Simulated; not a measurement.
# Cl2H2CaZr, r2SCAN: a self-consistent calculation at fixed positions

Program: an electronic-structure code (development build), plane waves with its own PAW datasets. The cell is a crystal's, with a point defect. It was generated, and needn't be a real material.

## Input

Lengths are in Å, energies in eV and positions fractional. Keys for the starting density, mixing and convergence are left out.

```yaml
crystal:
  lattice:
    - [3.837854, 0.003312, 0.015063]
    - [0.003312, 3.531969, -0.083157]
    - [0.026792, -0.147905, 6.421861]
  atoms:
    - { symbol: Cl, position: [0.252504, 0.252799, 0.659345] }
    - { symbol: Cl, position: [0.74279, 0.739637, 0.348858] }
    - { symbol: H, position: [0.755463, 0.264792, 0.001573] }
    - { symbol: H, position: [0.25035, 0.755942, 0.007636] }
    - { symbol: Ca, position: [0.245944, 0.249321, 0.202518] }
    - { symbol: Zr, position: [0.767345, 0.740563, 0.80291] }
kpoints:
  mp_grid: { grid: [5, 5, 3], shift: [0.5, 0.5, 0.5] }
magnetization:
  spin_polarized: false
scf:
  occupations: { method: gaussian, width: 0.1676 }
  lower_state_search: "off"
hamiltonian:
  pseudopotentials: { kind: paw }
  xc: r2scan
basis:
  ecutwfc: 500
```

## Result

- Free energy: -8222.2591 eV per cell, -1370.3765 eV per atom (its zero depends on the PAW datasets)
- Energy extrapolated to zero smearing: -8222.2363 eV per cell
- Valence electrons: 38
- k-points at the start of the run: 38
- Spin: not polarised

Electrons near each atom are the smooth valence density's integral over a sphere (radii in Å: Cl 1.28, H 0.66, Ca 1.40, Zr 1.40). The spheres may overlap, only waves up to 11 Å⁻¹ are summed, and the values aren't ionic charges.

| Atom | Electrons |
|---|---|
| Cl 1 | 6.35 |
| Cl 2 | 6.34 |
| H 3 | 0.69 |
| H 4 | 0.69 |
| Ca 5 | 8.57 |
| Zr 6 | 9.94 |

Long-wave Fourier components of the smooth valence density, as its integral over the cell times exp(-iG·r), in electrons:

| h k l | d, Å | Re | Im |
|---|---|---|---|
| 0 0 1 | 6.416 | 0.99 | 1.40 |
| 1 0 0 | 3.838 | 0.75 | 0.84 |
| 0 1 0 | 3.529 | -0.80 | 0.65 |
| 1 0 1 | 3.305 | -4.99 | 0.82 |
| 1 0 -1 | 3.282 | 5.86 | -0.46 |
| 0 0 2 | 3.208 | -11.1 | 0.63 |
| 0 1 -1 | 3.155 | 5.25 | 0.42 |
| 0 1 1 | 3.033 | -5.06 | -0.07 |
| 1 1 0 | 2.600 | -14.0 | -0.22 |
| 1 -1 0 | 2.595 | 13.9 | -0.84 |
| 1 0 2 | 2.471 | -10.7 | 0.65 |
| 1 0 -2 | 2.452 | 9.64 | 0.33 |
| 1 -1 1 | 2.440 | -0.47 | -0.40 |
| 1 1 -1 | 2.434 | 1.84 | -0.05 |

This state isn't known to be the ground state.
